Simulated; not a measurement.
# O6Ti2La2, PBE +U: a self-consistent calculation at fixed positions

Program: an electronic-structure code (development build), plane waves with its own PAW datasets. The cell matches entry 4124868 of the Crystallography Open Database, at 0.983 times its volume per atom.

## Input

Lengths are in Å, energies in eV and positions fractional. Keys for the starting density, mixing and convergence are left out.

```yaml
crystal:
  lattice:
    - [3.89735669, 3.89735669, 0.0]
    - [3.89735669, -3.89735669, 0.0]
    - [0.0, 0.0, 3.89735669]
  atoms:
    - { symbol: O, position: [0.0, 0.5, 0.0] }
    - { symbol: O, position: [0.5, 0.0, 0.0] }
    - { symbol: O, position: [0.25, 0.75, 0.5] }
    - { symbol: O, position: [0.75, 0.25, 0.5] }
    - { symbol: O, position: [0.25, 0.25, 0.5] }
    - { symbol: O, position: [0.75, 0.75, 0.5] }
    - { symbol: Ti, position: [0.0, 0.5, 0.5], spin: 1.0 }
    - { symbol: Ti, position: [0.5, 0.0, 0.5], spin: -1.0 }
    - { symbol: La, position: [0.0, 0.0, 0.0] }
    - { symbol: La, position: [0.5, 0.5, 0.0] }
kpoints:
  mp_grid: { grid: [3, 3, 5], shift: [0.0, 0.0, 0.5] }
magnetization:
  spin_polarized: true
scf:
  occupations: { method: fermi_dirac }
hamiltonian:
  pseudopotentials: { kind: paw }
  xc: pbe
  hubbard:
    projectors: all-electron-ortho-atomic
    sites: [{ species: Ti, l: d, u_eff: 5.66 }]
basis:
  ecutwfc: 420
```

## Result

- Free energy: -20911.8545 eV per cell, -2091.1854 eV per atom (its zero depends on the PAW datasets)
- Energy extrapolated to zero smearing: -20911.8529 eV per cell
- Valence electrons: 82
- k-points at the start of the run: 23 (the crystal's symmetry wasn't imposed)
- Spin: collinear
- Total spin moment of the cell: about 0.0 μB

Electrons near each atom are the smooth valence density's integral over a sphere (radii in Å: O 0.95, Ti 1.40, La 1.40). The spheres may overlap, only waves up to 11 Å⁻¹ are summed, and the values aren't ionic charges. The spin moments are the program's own, from other spheres that don't overlap.

| Atom | Electrons | Spin moment, μB |
|---|---|---|
| O 1 | 5.80 | -0.01 |
| O 2 | 5.80 | 0.01 |
| O 3 | 5.80 | 0.00 |
| O 4 | 5.80 | 0.00 |
| O 5 | 5.79 | 0.00 |
| O 6 | 5.79 | 0.00 |
| Ti 7 | 12.24 | 0.64 |
| Ti 8 | 12.24 | -0.64 |
| La 9 | 8.13 | 0.00 |
| La 10 | 8.13 | 0.00 |

Long-wave Fourier components of the smooth valence density, as the integral over the cell of the density times exp(-iG·r), in electrons:

| h k l | d, Å | Re | Im |
|---|---|---|---|
| 1 1 0 | 3.897 | -16.1 | 0.00 |
| 1 -1 0 | 3.897 | -15.9 | 0.00 |
| 0 0 1 | 3.897 | -16.1 | 0.00 |
| 0 1 1 | 3.182 | -0.08 | 0.00 |
| 0 1 -1 | 3.182 | 0.08 | 0.00 |
| 1 0 1 | 3.182 | 0.08 | 0.00 |
| 1 0 -1 | 3.182 | -0.08 | 0.00 |
| 0 2 0 | 2.756 | 11.8 | 0.00 |
| 1 1 1 | 2.756 | 11.9 | 0.00 |
| 1 1 -1 | 2.756 | 11.9 | 0.00 |
| 1 -1 1 | 2.756 | 11.8 | 0.00 |
| 1 -1 -1 | 2.756 | 11.8 | 0.00 |
| 2 0 0 | 2.756 | 11.8 | 0.00 |
| 0 2 1 | 2.250 | 14.5 | 0.00 |

This state isn't known to be the ground state.
